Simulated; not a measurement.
# Ag4Ca4, PBE with spin-orbit coupling: a self-consistent calculation at fixed positions

Program: an electronic-structure code (development build), plane waves with its own PAW datasets. The cell is strained, with displaced atoms. It was generated, and needn't be a real material.

## Input

Lengths are in Å, energies in eV and positions fractional. Keys for the starting density, mixing and convergence are left out.

```yaml
crystal:
  lattice:
    - [3.979753, 0.130728, 4.696645]
    - [1.865172, -5.645102, -0.051954]
    - [3.935129, 0.030692, -4.657491]
  atoms:
    - { symbol: Ag, position: [0.184702, 0.169415, 0.195899] }
    - { symbol: Ag, position: [0.707568, 0.147809, 0.742646] }
    - { symbol: Ag, position: [0.027774, 0.850003, 0.539108] }
    - { symbol: Ag, position: [0.509228, 0.835924, 0.063607] }
    - { symbol: Ca, position: [0.057037, 0.680073, 0.094394] }
    - { symbol: Ca, position: [0.578836, 0.679236, 0.616157] }
    - { symbol: Ca, position: [0.187656, 0.310169, 0.651309] }
    - { symbol: Ca, position: [0.678842, 0.322359, 0.138829] }
kpoints:
  mp_grid: { grid: [3, 3, 3], shift: [0.0, 0.0, 0.5] }
magnetization:
  noncollinear: true
  spin_orbit: true
scf:
  occupations: { method: cold, width: 0.0143 }
hamiltonian:
  pseudopotentials: { kind: paw_fr }
  xc: pbe
basis:
  ecutwfc: 420
```

## Result

- Free energy: -37641.0942 eV per cell, -4705.1368 eV per atom (its zero depends on the PAW datasets)
- Energy extrapolated to zero smearing: -37641.0943 eV per cell
- Valence electrons: 116
- k-points at the start of the run: 14
- Spin: spinor wavefunctions, with every site's spin moment under 0.01 μB

Electrons near each atom are the smooth valence density's integral over a sphere (radii in Å: Ag 1.40, Ca 1.40). The spheres may overlap, only waves up to 11 Å⁻¹ are summed, and the values aren't ionic charges.

| Atom | Electrons |
|---|---|
| Ag 1 | 18.08 |
| Ag 2 | 18.07 |
| Ag 3 | 18.04 |
| Ag 4 | 18.06 |
| Ca 5 | 8.43 |
| Ca 6 | 8.41 |
| Ca 7 | 8.41 |
| Ca 8 | 8.45 |

Long-wave Fourier components of the smooth valence density, as the integral over the cell of the density times exp(-iG·r), in electrons:

| h k l | d, Å | Re | Im |
|---|---|---|---|
| 1 0 0 | 5.928 | 2.13 | -0.31 |
| 0 0 1 | 5.837 | 5.25 | -0.24 |
| 0 1 0 | 5.681 | 23.2 | -0.31 |
| 1 0 -1 | 4.676 | 0.55 | 5.16 |
| 0 1 1 | 4.671 | 1.43 | -2.43 |
| 1 1 0 | 4.635 | 1.61 | -2.34 |
| 1 0 1 | 3.783 | -38.6 | -2.01 |
| 1 -1 0 | 3.718 | 1.79 | 2.44 |
| 1 1 1 | 3.689 | -34.2 | -2.19 |
| 0 1 -1 | 3.655 | -1.58 | -4.45 |
| 1 -1 -1 | 3.649 | -8.79 | 20.8 |
| 1 1 -1 | 3.573 | 7.99 | -26.9 |
| 2 0 0 | 2.964 | 4.74 | -37.7 |
| 0 0 2 | 2.918 | -2.47 | -44.5 |

This state isn't known to be the ground state.
